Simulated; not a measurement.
# MnSn3, r2SCAN +U with spin-orbit coupling: a self-consistent calculation at fixed positions

Program: an electronic-structure code (development build), plane waves with its own PAW datasets. The cell is a known structure type with other elements put in, then strained and with its atoms displaced. It was generated, and needn't be a real material.

## Input

Lengths are in Å, energies in eV and positions fractional. Keys for the starting density, mixing and convergence are left out.

```yaml
crystal:
  lattice:
    - [4.444372, -0.001419, -0.011062]
    - [-0.001419, 4.435298, 0.00836]
    - [-0.011062, 0.00836, 4.429212]
  atoms:
    - { symbol: Mn, position: [0.964455, 0.874197, 0.956681], spin: 4.5, spin_axis: [-0.0025, 0.00189, 1.0] }
    - { symbol: Sn, position: [0.133978, 0.467003, 0.44376] }
    - { symbol: Sn, position: [0.559485, 0.924555, 0.533974] }
    - { symbol: Sn, position: [0.516541, 0.60656, 0.945012] }
kpoints:
  mp_grid: { grid: [4, 4, 4], shift: [0.0, 0.0, 0.0] }
magnetization:
  noncollinear: true
  spin_orbit: true
scf:
  occupations: { method: fermi_dirac }
hamiltonian:
  pseudopotentials: { kind: paw_fr }
  xc: r2scan
  hubbard:
    projectors: all-electron-ortho-atomic
    sites: [{ species: Mn, l: d, u_eff: 5.7 }]
basis:
  ecutwfc: 500
```

## Result

- Free energy: -21982.0770 eV per cell, -5495.5193 eV per atom (its zero depends on the PAW datasets)
- Energy extrapolated to zero smearing: -21982.0581 eV per cell
- Valence electrons: 57
- k-points at the start of the run: 64
- Spin: spinor wavefunctions
- Total spin moment of the cell: about (0.0, 0.0, 4.6) μB

Electrons near each atom are the smooth valence density's integral over a sphere (radii in Å: Mn 1.40, Sn 1.40). The spheres may overlap, only waves up to 11 Å⁻¹ are summed, and the values aren't ionic charges. The spin moments are the program's own, under a smooth weight round each atom that overlaps its neighbours', so an atom can show some of a neighbour's spin and they needn't add up to the total.

| Atom | Electrons | Spin moment (x, y, z), μB |
|---|---|---|
| Mn 1 | 14.23 | -0.01, 0.01, 4.15 |
| Sn 2 | 12.37 | 0.00, 0.00, -0.02 |
| Sn 3 | 12.66 | 0.00, 0.00, -0.01 |
| Sn 4 | 12.84 | 0.00, 0.00, 0.01 |

Eigenvalues of the Hubbard occupation matrices (spin and orbital together):

- Mn 1 3d: 0.04 0.05 0.07 0.08 0.17 0.98 0.99 0.99 0.99 0.99

Long-wave Fourier components of the smooth valence density, as its integral over the cell times exp(-iG·r), in electrons:

| h k l | d, Å | Re | Im |
|---|---|---|---|
| 1 0 0 | 4.444 | -1.38 | -0.15 |
| 0 1 0 | 4.435 | -0.62 | 18.0 |
| 0 0 1 | 4.429 | 1.53 | 5.48 |
| 1 0 -1 | 3.145 | 8.14 | 9.73 |
| 1 -1 0 | 3.140 | 6.20 | 12.5 |
| 0 1 1 | 3.140 | -4.02 | 14.3 |
| 1 1 0 | 3.138 | -3.71 | 7.25 |
| 1 0 1 | 3.129 | 0.55 | 2.29 |
| 0 1 -1 | 3.128 | 6.49 | 5.86 |
| 1 -1 -1 | 2.569 | 19.9 | -16.5 |
| 1 1 -1 | 2.562 | 20.3 | -3.69 |
| 1 1 1 | 2.560 | 22.6 | 3.27 |
| 1 -1 1 | 2.554 | 21.8 | -7.73 |
| 2 0 0 | 2.222 | 16.9 | -7.58 |

This state isn't known to be the ground state.
